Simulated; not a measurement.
# Na5CoO6, a composed functional +U: a self-consistent calculation at fixed positions

Program: an electronic-structure code (development build), plane waves with its own PAW datasets. The cell is a known structure type with other elements put in, then strained and with its atoms displaced. It was generated, and needn't be a real material.

## Input

Lengths are in Å, energies in eV and positions fractional. Keys for the starting density, mixing and convergence are left out.

```yaml
crystal:
  lattice:
    - [2.827508, 4.20571, 0.074238]
    - [2.6166, -4.068323, 0.028999]
    - [1.829314, 0.021441, -5.104058]
  atoms:
    - { symbol: Na, position: [0.664981, 0.33325, 0.002842] }
    - { symbol: Na, position: [0.331131, 0.670883, 0.987199] }
    - { symbol: Na, position: [0.829001, 0.177705, 0.501366] }
    - { symbol: Na, position: [0.161046, 0.810529, 0.522088] }
    - { symbol: Na, position: [0.498764, 0.489447, 0.492434] }
    - { symbol: Co, position: [0.002716, 0.996847, 0.998038] }
    - { symbol: O, position: [0.646982, 0.930433, 0.2131] }
    - { symbol: O, position: [0.068166, 0.34176, 0.791391] }
    - { symbol: O, position: [0.351476, 0.057494, 0.792109] }
    - { symbol: O, position: [0.939044, 0.673072, 0.208494] }
    - { symbol: O, position: [0.779505, 0.774471, 0.804857] }
    - { symbol: O, position: [0.186804, 0.192486, 0.21206] }
kpoints:
  mp_grid: { grid: [4, 4, 4], shift: [0.0, 0.0, 0.0] }
magnetization:
  spin_polarized: false
scf:
  occupations: { method: fermi_dirac, width: 0.1054 }
  lower_state_search: "off"
hamiltonian:
  pseudopotentials: { kind: paw }
  xc:
    exchange: { pbe: { weight: 1.0, kappa: 0.699, mu: 0.275 } }
    correlation: lyp
  hubbard:
    projectors: all-electron-ortho-atomic
    sites: [{ species: Co, l: d, u_eff: 3.35 }]
basis:
  ecutwfc: 420
```

## Result

- Free energy: -16031.4242 eV per cell, -1335.9520 eV per atom (its zero depends on the PAW datasets)
- Energy extrapolated to zero smearing: -16031.1386 eV per cell
- Valence electrons: 98
- k-points at the start of the run: 36
- Spin: not polarised

Electrons near each atom are the smooth valence density's integral over a sphere (radii in Å: Na 1.40, Co 1.39, O 0.95). The spheres may overlap, only waves up to 11 Å⁻¹ are summed, and the values aren't ionic charges.

| Atom | Electrons |
|---|---|
| Na 1 | 9.13 |
| Na 2 | 9.22 |
| Na 3 | 8.76 |
| Na 4 | 8.79 |
| Na 5 | 8.74 |
| Co 6 | 19.76 |
| O 7 | 5.64 |
| O 8 | 5.71 |
| O 9 | 5.70 |
| O 10 | 5.74 |
| O 11 | 5.65 |
| O 12 | 5.65 |

Eigenvalues of the Hubbard occupation matrices (for one spin):

- Co 6 3d: 0.50 0.51 0.79 0.86 0.91

Long-wave Fourier components of the smooth valence density, as its integral over the cell times exp(-iG·r), in electrons:

| h k l | d, Å | Re | Im |
|---|---|---|---|
| 0 0 1 | 5.138 | 15.9 | 1.30 |
| 1 0 0 | 4.478 | 13.2 | -0.10 |
| 0 1 0 | 4.277 | 12.5 | 1.00 |
| 1 -1 0 | 4.133 | 11.7 | -1.00 |
| 1 0 1 | 3.951 | 12.0 | -0.32 |
| 0 1 1 | 3.835 | 10.9 | 0.73 |
| 1 -1 -1 | 3.235 | 8.29 | 1.11 |
| 1 -1 1 | 3.206 | 8.94 | -2.14 |
| 1 0 -1 | 2.995 | 3.52 | -0.01 |
| 0 1 -1 | 2.922 | 7.19 | 1.66 |
| 1 1 1 | 2.671 | 4.51 | -1.27 |
| 1 1 0 | 2.577 | 22.3 | 0.03 |
| 0 0 2 | 2.569 | 21.4 | 0.81 |
| 1 0 2 | 2.548 | 1.10 | -1.55 |

This state isn't known to be the ground state.
